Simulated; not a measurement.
# Ag2LaIn, r2SCAN: a self-consistent calculation at fixed positions

Program: an electronic-structure code (development build), plane waves with its own PAW datasets. The cell is a known structure type with other elements put in, then strained and with its atoms displaced. It was generated, and needn't be a real material.

## Input

Lengths are in Å, energies in eV and positions fractional. Keys for the starting density, mixing and convergence are left out.

```yaml
crystal:
  lattice:
    - [-0.041093, 3.514108, 3.617937]
    - [3.555203, -0.026834, 3.603679]
    - [3.585455, 3.530101, -0.057086]
  atoms:
    - { symbol: Ag, position: [0.266507, 0.19917, 0.219201] }
    - { symbol: Ag, position: [0.726161, 0.809391, 0.705612] }
    - { symbol: La, position: [0.550433, 0.518377, 0.454285] }
    - { symbol: In, position: [0.042981, 0.026996, 0.888069] }
kpoints:
  mp_grid: { grid: [4, 4, 4], shift: [0.5, 0.5, 0.0] }
magnetization:
  spin_polarized: false
scf:
  occupations: { method: cold, width: 0.0235 }
  lower_state_search: "off"
hamiltonian:
  pseudopotentials: { kind: paw }
  xc: r2scan
basis:
  ecutwfc: 500
```

## Result

- Free energy: -27085.5049 eV per cell, -6771.3762 eV per atom (its zero depends on the PAW datasets)
- Energy extrapolated to zero smearing: -27085.5048 eV per cell
- Valence electrons: 62
- k-points at the start of the run: 32
- Spin: not polarised

Electrons near each atom are the smooth valence density's integral over a sphere (radii in Å: Ag 1.40, La 1.40, In 1.40). The spheres may overlap, only waves up to 11 Å⁻¹ are summed, and the values aren't ionic charges.

| Atom | Electrons |
|---|---|
| Ag 1 | 18.16 |
| Ag 2 | 18.16 |
| La 3 | 8.27 |
| In 4 | 11.50 |

Long-wave Fourier components of the smooth valence density, as the integral over the cell of the density times exp(-iG·r), in electrons:

| h k l | d, Å | Re | Im |
|---|---|---|---|
| 0 0 1 | 4.182 | 0.10 | 4.15 |
| 1 0 0 | 4.157 | -0.46 | -0.71 |
| 0 1 0 | 4.136 | 13.6 | -1.18 |
| 1 1 1 | 4.095 | -2.00 | 2.14 |
| 1 1 0 | 3.639 | -15.1 | -5.88 |
| 0 1 1 | 3.590 | -13.8 | -0.30 |
| 1 0 1 | 3.535 | -13.9 | -3.64 |
| 1 0 -1 | 2.581 | 27.8 | -11.7 |
| 0 1 -1 | 2.551 | 26.4 | -11.3 |
| 1 2 1 | 2.531 | 27.6 | 3.77 |
| 1 -1 0 | 2.523 | 28.4 | -0.20 |
| 2 1 1 | 2.521 | 29.9 | 4.26 |
| 1 1 2 | 2.515 | 25.5 | 15.3 |
| 1 1 -1 | 2.204 | 5.52 | -4.73 |

This state isn't known to be the ground state.
